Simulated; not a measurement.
# Os2Ga4, LDA: a self-consistent calculation at fixed positions

Program: an electronic-structure code (development build), plane waves with its own PAW datasets. The cell is strained, with displaced atoms. It was generated, and needn't be a real material.

## Input

Lengths are in Å, energies in eV and positions fractional. Keys for the starting density, mixing and convergence are left out.

```yaml
crystal:
  lattice:
    - [0.004114, 4.636492, -0.006478]
    - [-0.009313, -2.324223, 4.292424]
    - [4.031585, 2.321823, -0.010076]
  atoms:
    - { symbol: Os, position: [0.012073, 0.069469, 0.051101] }
    - { symbol: Os, position: [0.205308, 0.400872, 0.451147] }
    - { symbol: Ga, position: [0.636895, 0.943804, 0.57338] }
    - { symbol: Ga, position: [0.415665, 0.973584, 0.270876] }
    - { symbol: Ga, position: [0.638709, 0.451162, 0.831635] }
    - { symbol: Ga, position: [0.896028, 0.485891, 0.162594] }
kpoints:
  mp_grid: { grid: [5, 4, 5], shift: [0.5, 0.0, 0.5] }
magnetization:
  spin_polarized: false
scf:
  occupations: { method: fermi_dirac }
  lower_state_search: "off"
hamiltonian:
  pseudopotentials: { kind: paw }
  xc: lda
basis:
  ecutwfc: 420
```

## Result

- Free energy: -37060.4563 eV per cell, -6176.7427 eV per atom (its zero depends on the PAW datasets)
- Energy extrapolated to zero smearing: -37060.3999 eV per cell
- Valence electrons: 84
- k-points at the start of the run: 51
- Spin: not polarised

Electrons near each atom are the smooth valence density's integral over a sphere (radii in Å: Os 1.40, Ga 1.40). The spheres may overlap, only waves up to 11 Å⁻¹ are summed, and the values aren't ionic charges.

| Atom | Electrons |
|---|---|
| Os 1 | 15.65 |
| Os 2 | 15.41 |
| Ga 3 | 13.10 |
| Ga 4 | 12.98 |
| Ga 5 | 12.75 |
| Ga 6 | 12.93 |

Long-wave Fourier components of the smooth valence density, as its integral over the cell times exp(-iG·r), in electrons:

| h k l | d, Å | Re | Im |
|---|---|---|---|
| 0 1 0 | 4.289 | 0.89 | -10.9 |
| 0 0 1 | 4.029 | -0.19 | -12.7 |
| 1 -1 1 | 3.647 | 8.11 | -7.40 |
| 1 -1 0 | 3.638 | -3.74 | 5.30 |
| 1 0 0 | 3.636 | 0.16 | 5.10 |
| 1 0 1 | 3.636 | 2.10 | -1.12 |
| 0 1 -1 | 2.942 | -1.97 | 1.93 |
| 0 1 1 | 2.932 | -4.04 | -8.67 |
| 1 -2 1 | 2.335 | 5.58 | 8.30 |
| 1 -2 0 | 2.330 | -2.26 | 18.6 |
| 1 1 0 | 2.329 | -11.3 | -9.75 |
| 1 1 1 | 2.326 | 10.2 | -1.24 |
| 2 -1 1 | 2.318 | 0.11 | 1.92 |
| 1 -1 2 | 2.248 | 19.7 | 25.1 |

This state isn't known to be the ground state.
